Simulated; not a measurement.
# Gd2Pb2Au2, r2SCAN +U: a self-consistent calculation at fixed positions

Program: an electronic-structure code (development build), plane waves with its own PAW datasets. The cell is strained, with displaced atoms. It was generated, and needn't be a real material.

## Input

Lengths are in Å, energies in eV and positions fractional. Keys for the starting density, mixing and convergence are left out.

```yaml
crystal:
  lattice:
    - [-3.35536, 6.766402, 3.413386]
    - [3.333094, 0.02354, 3.34404]
    - [3.333791, 3.360995, 0.022843]
  atoms:
    - { symbol: Gd, position: [0.248921, 0.757489, 0.505816], spin: 7.0 }
    - { symbol: Gd, position: [0.756505, 0.263152, 0.512292], spin: -7.0 }
    - { symbol: Pb, position: [0.029767, 0.996561, 0.991925] }
    - { symbol: Pb, position: [0.498169, 0.468082, 0.023406] }
    - { symbol: Au, position: [0.117372, 0.367015, 0.264028] }
    - { symbol: Au, position: [0.615695, 0.89467, 0.256869] }
kpoints:
  mp_grid: { grid: [3, 5, 5], shift: [0.5, 0.0, 0.5] }
magnetization:
  spin_polarized: true
scf:
  occupations: { method: gaussian, width: 0.1175 }
hamiltonian:
  pseudopotentials: { kind: paw }
  xc: r2scan
  hubbard:
    projectors: all-electron-ortho-atomic
    sites: [{ species: Gd, l: f, u_eff: 6.74 }]
basis:
  ecutwfc: 500
```

## Result

- Free energy: -68864.9789 eV per cell, -11477.4965 eV per atom (its zero depends on the PAW datasets)
- Energy extrapolated to zero smearing: -68864.9787 eV per cell
- Valence electrons: 102
- k-points at the start of the run: 38
- Spin: collinear
- Total spin moment of the cell: about 0.0 μB

Electrons near each atom are the smooth valence density's integral over a sphere (radii in Å: Gd 1.40, Pb 1.40, Au 1.40). The spheres may overlap, only waves up to 11 Å⁻¹ are summed, and the values aren't ionic charges. The spin moments are the program's own, from other spheres that don't overlap.

| Atom | Electrons | Spin moment, μB |
|---|---|---|
| Gd 1 | 15.77 | 7.11 |
| Gd 2 | 15.70 | -7.10 |
| Pb 3 | 12.24 | 0.00 |
| Pb 4 | 12.23 | 0.01 |
| Au 5 | 18.15 | -0.01 |
| Au 6 | 18.08 | 0.02 |

Long-wave Fourier components of the smooth valence density, as its integral over the cell times exp(-iG·r), in electrons:

| h k l | d, Å | Re | Im |
|---|---|---|---|
| 1 0 0 | 7.801 | 0.40 | -2.63 |
| 1 0 1 | 4.034 | -1.67 | 0.67 |
| 0 1 1 | 4.030 | -0.47 | -1.12 |
| 0 1 0 | 4.019 | 1.46 | -3.49 |
| 2 0 0 | 3.901 | -3.75 | -30.6 |
| 1 1 1 | 3.884 | -4.56 | 31.2 |
| 0 0 1 | 3.849 | -8.03 | -27.6 |
| 1 -1 0 | 3.848 | -8.94 | 23.0 |
| 2 0 1 | 3.366 | 13.1 | -6.80 |
| 1 1 0 | 3.350 | 13.4 | -1.89 |
| 1 -1 -1 | 3.339 | 13.6 | -4.05 |
| 2 1 1 | 3.102 | -3.06 | -1.66 |
| 2 -1 0 | 3.071 | 0.75 | -3.00 |
| 1 0 -1 | 3.065 | -0.52 | -2.71 |

This state isn't known to be the ground state.
